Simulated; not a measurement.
# Sm3In3I3, r2SCAN: a self-consistent calculation at fixed positions

Program: an electronic-structure code (development build), plane waves with its own PAW datasets. The cell is a known structure type with other elements put in, at an estimated volume. It was generated, and needn't be a real material.

## Input

Lengths are in Å, energies in eV and positions fractional. Keys for the starting density, mixing and convergence are left out.

```yaml
crystal:
  lattice:
    - [4.303616, 7.45408, 0.0]
    - [-4.303616, 7.45408, 0.0]
    - [0.0, 0.0, 5.317196]
  atoms:
    - { symbol: Sm, position: [0.56823, 0.43177, 0.0] }
    - { symbol: Sm, position: [0.43177, 0.0, 0.0] }
    - { symbol: Sm, position: [0.0, 0.56823, 0.0] }
    - { symbol: In, position: [0.0, 0.0, 0.0] }
    - { symbol: I, position: [0.2428, 0.7572, 0.5] }
    - { symbol: I, position: [0.7572, 0.0, 0.5] }
    - { symbol: I, position: [0.0, 0.2428, 0.5] }
    - { symbol: In, position: [0.3333, 0.3334, 0.5] }
    - { symbol: In, position: [0.6667, 0.6666, 0.5] }
kpoints:
  mp_grid: { grid: [3, 3, 4], shift: [0.0, 0.0, 0.5] }
magnetization:
  spin_polarized: false
scf:
  occupations: { method: cold, width: 0.0216 }
hamiltonian:
  pseudopotentials: { kind: paw }
  xc: r2scan
basis:
  ecutwfc: 500
```

## Result

- Free energy: -64181.4951 eV per cell, -7131.2772 eV per atom (its zero depends on the PAW datasets)
- Energy extrapolated to zero smearing: -64181.4940 eV per cell
- Valence electrons: 138
- k-points at the start of the run: 8
- Spin: not polarised

Electrons near each atom are the smooth valence density's integral over a sphere (radii in Å: Sm 1.40, In 1.40, I 1.40). The spheres may overlap, only waves up to 11 Å⁻¹ are summed, and the values aren't ionic charges.

| Atom | Electrons |
|---|---|
| Sm 1 | 13.61 |
| Sm 2 | 13.61 |
| Sm 3 | 13.61 |
| In 4 | 11.35 |
| I 5 | 15.08 |
| I 6 | 15.07 |
| I 7 | 15.08 |
| In 8 | 11.38 |
| In 9 | 11.38 |

Long-wave Fourier components of the smooth valence density, as its integral over the cell times exp(-iG·r), in electrons:

| h k l | d, Å | Re | Im |
|---|---|---|---|
| 0 1 0 | 7.454 | 5.22 | 0.00 |
| 1 0 0 | 7.454 | 5.23 | 0.00 |
| 1 1 0 | 7.454 | 5.23 | 0.00 |
| 0 0 1 | 5.317 | -15.2 | 0.00 |
| 0 1 1 | 4.329 | -4.06 | 0.00 |
| 0 1 -1 | 4.329 | -4.06 | 0.00 |
| 1 0 1 | 4.329 | -4.07 | 0.00 |
| 1 0 -1 | 4.329 | -4.07 | 0.00 |
| 1 1 1 | 4.329 | -4.07 | 0.00 |
| 1 1 -1 | 4.329 | -4.07 | 0.00 |
| 1 -1 0 | 4.304 | 4.59 | 6.72 |
| 1 2 0 | 4.304 | 4.59 | 6.72 |
| 2 1 0 | 4.304 | 4.59 | -6.72 |
| 0 2 0 | 3.727 | 11.9 | 0.00 |

This state isn't known to be the ground state.
